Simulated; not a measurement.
# Y4Pd4Pb2, r2SCAN: a self-consistent calculation at fixed positions

Program: an electronic-structure code (development build), plane waves with its own PAW datasets. The cell is a known structure type with other elements put in, at an estimated volume. It was generated, and needn't be a real material.

## Input

Lengths are in Å, energies in eV and positions fractional. Keys for the starting density, mixing and convergence are left out.

```yaml
crystal:
  lattice:
    - [7.78584, 0.0, 0.0]
    - [0.0, 7.78584, 0.0]
    - [0.0, 0.0, 3.648569]
  atoms:
    - { symbol: "Y", position: [0.1692, 0.6692, 0.5] }
    - { symbol: "Y", position: [0.3308, 0.1692, 0.5] }
    - { symbol: "Y", position: [0.8308, 0.3308, 0.5] }
    - { symbol: "Y", position: [0.6692, 0.8308, 0.5] }
    - { symbol: Pd, position: [0.3711, 0.8711, 0.0] }
    - { symbol: Pd, position: [0.1289, 0.3711, 0.0] }
    - { symbol: Pd, position: [0.6289, 0.1289, 0.0] }
    - { symbol: Pd, position: [0.8711, 0.6289, 0.0] }
    - { symbol: Pb, position: [0.0, 0.0, 0.0] }
    - { symbol: Pb, position: [0.5, 0.5, 0.0] }
kpoints:
  mp_grid: { grid: [3, 3, 5], shift: [0.5, 0.5, 0.5] }
magnetization:
  spin_polarized: false
scf:
  occupations: { method: cold, width: 0.01 }
  lower_state_search: "off"
hamiltonian:
  pseudopotentials: { kind: paw }
  xc: r2scan
basis:
  ecutwfc: 500
```

## Result

- Free energy: -67232.8045 eV per cell, -6723.2804 eV per atom (its zero depends on the PAW datasets)
- Energy extrapolated to zero smearing: -67232.8041 eV per cell
- Valence electrons: 144
- k-points at the start of the run: 9
- Spin: not polarised

Electrons near each atom are the smooth valence density's integral over a sphere (radii in Å: Y 1.40, Pd 1.40, Pb 1.40). The spheres may overlap, only waves up to 11 Å⁻¹ are summed, and the values aren't ionic charges.

| Atom | Electrons |
|---|---|
| Y 1 | 8.87 |
| Y 2 | 8.87 |
| Y 3 | 8.87 |
| Y 4 | 8.87 |
| Pd 5 | 17.43 |
| Pd 6 | 17.43 |
| Pd 7 | 17.43 |
| Pd 8 | 17.43 |
| Pb 9 | 12.13 |
| Pb 10 | 12.13 |

Long-wave Fourier components of the smooth valence density, as its integral over the cell times exp(-iG·r), in electrons:

| h k l | d, Å | Re | Im |
|---|---|---|---|
| 1 1 0 | 5.505 | -15.2 | 0.00 |
| 1 -1 0 | 5.505 | -15.2 | 0.00 |
| 0 2 0 | 3.893 | 2.06 | 0.00 |
| 2 0 0 | 3.893 | 2.06 | 0.00 |
| 0 0 1 | 3.649 | 46.1 | 0.00 |
| 1 2 0 | 3.482 | 19.5 | 0.00 |
| 1 -2 0 | 3.482 | -19.5 | 0.00 |
| 2 1 0 | 3.482 | -19.5 | 0.00 |
| 2 -1 0 | 3.482 | 19.5 | 0.00 |
| 1 1 1 | 3.041 | -2.23 | 0.00 |
| 1 1 -1 | 3.041 | -2.23 | 0.00 |
| 1 -1 1 | 3.041 | -2.23 | 0.00 |
| 1 -1 -1 | 3.041 | -2.23 | 0.00 |
| 2 2 0 | 2.753 | 19.0 | 0.00 |

This state isn't known to be the ground state.
